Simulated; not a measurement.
# O4K2Zr, LDA: a self-consistent calculation at fixed positions

Program: an electronic-structure code (development build), plane waves with its own PAW datasets. The cell is a known structure type with other elements put in, then strained and with its atoms displaced. It was generated, and needn't be a real material.

## Input

Lengths are in Å, energies in eV and positions fractional. Keys for the starting density, mixing and convergence are left out.

```yaml
crystal:
  lattice:
    - [-0.03702, 4.204068, -0.029815]
    - [4.273588, -0.03702, 0.054709]
    - [2.029888, 2.131699, -6.736629]
  atoms:
    - { symbol: O, position: [0.17523, 0.153353, 0.619762] }
    - { symbol: O, position: [0.843184, 0.832209, 0.346057] }
    - { symbol: K, position: [0.336679, 0.295375, 0.300517] }
    - { symbol: K, position: [0.609344, 0.616465, 0.675225] }
    - { symbol: Zr, position: [0.017788, 0.996619, 0.016161] }
    - { symbol: O, position: [0.463167, 0.995546, 0.034237] }
    - { symbol: O, position: [0.974094, 0.481265, 0.979139] }
kpoints:
  mp_grid: { grid: [5, 5, 3], shift: [0.5, 0.5, 0.5] }
magnetization:
  spin_polarized: false
scf:
  occupations: { method: gaussian, width: 0.0345 }
  lower_state_search: "off"
hamiltonian:
  pseudopotentials: { kind: paw }
  xc: lda
total_charge: 2
basis:
  ecutwfc: 420
```

## Result

- Free energy: -9297.8451 eV per cell, -1328.2636 eV per atom (its zero depends on the PAW datasets)
- Energy extrapolated to zero smearing: -9297.8384 eV per cell
- Valence electrons: 52
- k-points at the start of the run: 38
- Spin: not polarised

Electrons near each atom are the smooth valence density's integral over a sphere (radii in Å: O 0.95, K 1.40, Zr 1.40). The spheres may overlap, only waves up to 11 Å⁻¹ are summed, and the values aren't ionic charges.

| Atom | Electrons |
|---|---|
| O 1 | 5.13 |
| O 2 | 5.23 |
| K 3 | 7.92 |
| K 4 | 7.85 |
| Zr 5 | 10.06 |
| O 6 | 5.50 |
| O 7 | 5.41 |

Long-wave Fourier components of the smooth valence density, as its integral over the cell times exp(-iG·r), in electrons:

| h k l | d, Å | Re | Im |
|---|---|---|---|
| 0 0 1 | 6.747 | 7.73 | -2.74 |
| 0 1 0 | 4.103 | 6.48 | -1.88 |
| 0 1 1 | 4.043 | 3.66 | -5.00 |
| 1 0 1 | 4.029 | 4.87 | -1.50 |
| 1 0 0 | 3.997 | 4.40 | -2.81 |
| 0 0 2 | 3.373 | 6.09 | -3.61 |
| 0 1 -1 | 3.138 | 7.40 | 4.54 |
| 1 0 2 | 3.093 | 7.17 | 2.86 |
| 0 1 2 | 3.058 | 7.28 | -2.40 |
| 1 0 -1 | 3.050 | 7.61 | 0.46 |
| 1 -1 0 | 3.022 | 15.6 | -3.83 |
| 1 1 1 | 2.971 | 14.2 | 2.67 |
| 1 -1 1 | 2.788 | -13.0 | -1.85 |
| 1 -1 -1 | 2.730 | -10.0 | 0.11 |

This state isn't known to be the ground state.
